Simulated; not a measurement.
# Li2Mn4I8, r2SCAN: a self-consistent calculation at fixed positions

Program: an electronic-structure code (development build), plane waves with its own PAW datasets. The cell is a known structure type with other elements put in, then strained and with its atoms displaced. It was generated, and needn't be a real material.

## Input

Lengths are in Å, energies in eV and positions fractional. Keys for the starting density, mixing and convergence are left out.

```yaml
crystal:
  lattice:
    - [0.001975, 5.883951, 5.961496]
    - [5.771438, 0.048029, 5.915442]
    - [5.97287, 6.03933, -0.153404]
  atoms:
    - { symbol: Li, position: [0.114714, 0.150004, 0.122175] }
    - { symbol: Li, position: [0.880382, 0.860335, 0.880811] }
    - { symbol: Mn, position: [0.498408, 0.501423, 0.485398] }
    - { symbol: Mn, position: [0.005703, 0.485507, 0.503091] }
    - { symbol: Mn, position: [0.515598, 0.496138, 0.998394] }
    - { symbol: Mn, position: [0.495164, 0.007348, 0.508638] }
    - { symbol: I, position: [0.265735, 0.261671, 0.263468] }
    - { symbol: I, position: [0.28533, 0.738062, 0.733971] }
    - { symbol: I, position: [0.250046, 0.275922, 0.722417] }
    - { symbol: I, position: [0.749935, 0.283701, 0.726537] }
    - { symbol: I, position: [0.707839, 0.258256, 0.269639] }
    - { symbol: I, position: [0.732958, 0.728504, 0.747262] }
    - { symbol: I, position: [0.264782, 0.710069, 0.270328] }
    - { symbol: I, position: [0.740877, 0.743068, 0.292418] }
kpoints:
  mp_grid: { grid: [3, 3, 3], shift: [0.5, 0.0, 0.0] }
magnetization:
  spin_polarized: false
scf:
  occupations: { method: fermi_dirac }
  lower_state_search: "off"
hamiltonian:
  pseudopotentials: { kind: paw }
  xc: r2scan
basis:
  ecutwfc: 500
```

## Result

- Free energy: -76249.6672 eV per cell, -5446.4048 eV per atom (its zero depends on the PAW datasets)
- Energy extrapolated to zero smearing: -76249.3758 eV per cell
- Valence electrons: 202
- k-points at the start of the run: 14
- Spin: not polarised

Electrons near each atom are the smooth valence density's integral over a sphere (radii in Å: Li 1.40, Mn 1.40, I 1.40). The spheres may overlap, only waves up to 11 Å⁻¹ are summed, and the values aren't ionic charges.

| Atom | Electrons |
|---|---|
| Li 1 | 2.51 |
| Li 2 | 2.51 |
| Mn 3 | 14.16 |
| Mn 4 | 14.16 |
| Mn 5 | 14.10 |
| Mn 6 | 14.12 |
| I 7 | 15.15 |
| I 8 | 15.13 |
| I 9 | 15.14 |
| I 10 | 15.13 |
| I 11 | 15.16 |
| I 12 | 15.14 |
| I 13 | 15.14 |
| I 14 | 15.13 |

Long-wave Fourier components of the smooth valence density, as its integral over the cell times exp(-iG·r), in electrons:

| h k l | d, Å | Re | Im |
|---|---|---|---|
| 0 0 1 | 7.056 | -39.8 | 0.23 |
| 1 1 1 | 6.820 | 37.7 | -2.67 |
| 1 0 0 | 6.814 | -36.5 | 0.22 |
| 0 1 0 | 6.742 | -39.5 | -2.24 |
| 1 1 0 | 6.012 | -0.42 | -1.43 |
| 1 0 1 | 5.934 | 0.41 | 4.67 |
| 0 1 1 | 5.866 | -0.17 | 0.86 |
| 1 0 -1 | 4.270 | 6.44 | -1.46 |
| 0 1 -1 | 4.260 | 6.93 | 2.07 |
| 1 1 2 | 4.245 | -6.78 | -0.83 |
| 2 1 1 | 4.188 | -6.78 | 7.83 |
| 1 2 1 | 4.131 | -6.45 | 2.24 |
| 1 -1 0 | 4.103 | 6.11 | 2.45 |
| 1 1 -1 | 3.676 | 15.9 | 1.19 |

This state isn't known to be the ground state.
